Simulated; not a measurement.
# Sr4Bi2, PBE: a self-consistent calculation at fixed positions

Program: an electronic-structure code (development build), plane waves with its own PAW datasets. The cell is strained, with displaced atoms. It was generated, and needn't be a real material.

## Input

Lengths are in Å, energies in eV and positions fractional. Keys for the starting density, mixing and convergence are left out.

```yaml
crystal:
  lattice:
    - [-0.12015, 4.832509, -0.087244]
    - [4.946777, -0.12015, -0.012818]
    - [2.435931, 2.510119, -8.738826]
  atoms:
    - { symbol: Sr, position: [0.501662, 0.984078, 0.005641] }
    - { symbol: Sr, position: [0.006743, 0.516959, 0.999691] }
    - { symbol: Sr, position: [0.295836, 0.325327, 0.348884] }
    - { symbol: Sr, position: [0.667712, 0.678897, 0.654459] }
    - { symbol: Bi, position: [0.161681, 0.115027, 0.726415] }
    - { symbol: Bi, position: [0.846479, 0.893987, 0.27711] }
kpoints:
  mp_grid: { grid: [4, 4, 2], shift: [0.0, 0.5, 0.0] }
magnetization:
  spin_polarized: false
scf:
  occupations: { method: fermi_dirac }
  lower_state_search: "off"
hamiltonian:
  pseudopotentials: { kind: paw }
  xc: pbe
basis:
  ecutwfc: 420
```

## Result

- Free energy: -38973.9884 eV per cell, -6495.6647 eV per atom (its zero depends on the PAW datasets)
- Energy extrapolated to zero smearing: -38973.9578 eV per cell
- Valence electrons: 70
- k-points at the start of the run: 16
- Spin: not polarised

Electrons near each atom are the smooth valence density's integral over a sphere (radii in Å: Sr 1.40, Bi 1.40). The spheres may overlap, only waves up to 11 Å⁻¹ are summed, and the values aren't ionic charges.

| Atom | Electrons |
|---|---|
| Sr 1 | 8.12 |
| Sr 2 | 8.13 |
| Sr 3 | 8.03 |
| Sr 4 | 8.04 |
| Bi 5 | 13.04 |
| Bi 6 | 13.04 |

Long-wave Fourier components of the smooth valence density, as its integral over the cell times exp(-iG·r), in electrons:

| h k l | d, Å | Re | Im |
|---|---|---|---|
| 0 0 1 | 8.684 | 3.25 | -0.14 |
| 0 1 1 | 4.762 | 4.99 | 0.86 |
| 0 1 0 | 4.745 | 11.4 | 1.01 |
| 1 0 1 | 4.693 | 9.53 | -1.33 |
| 1 0 0 | 4.607 | 6.95 | -1.14 |
| 0 0 2 | 4.342 | -12.1 | 0.12 |
| 1 0 2 | 3.774 | -4.02 | 2.08 |
| 0 1 2 | 3.771 | -6.93 | 1.30 |
| 0 1 -1 | 3.747 | -3.52 | 1.62 |
| 1 0 -1 | 3.643 | -6.69 | 1.25 |
| 1 -1 0 | 3.541 | 18.0 | 1.67 |
| 1 1 1 | 3.371 | 17.9 | 0.26 |
| 1 -1 1 | 3.304 | -13.1 | -0.26 |
| 1 -1 -1 | 3.254 | -23.8 | -0.90 |

This state isn't known to be the ground state.
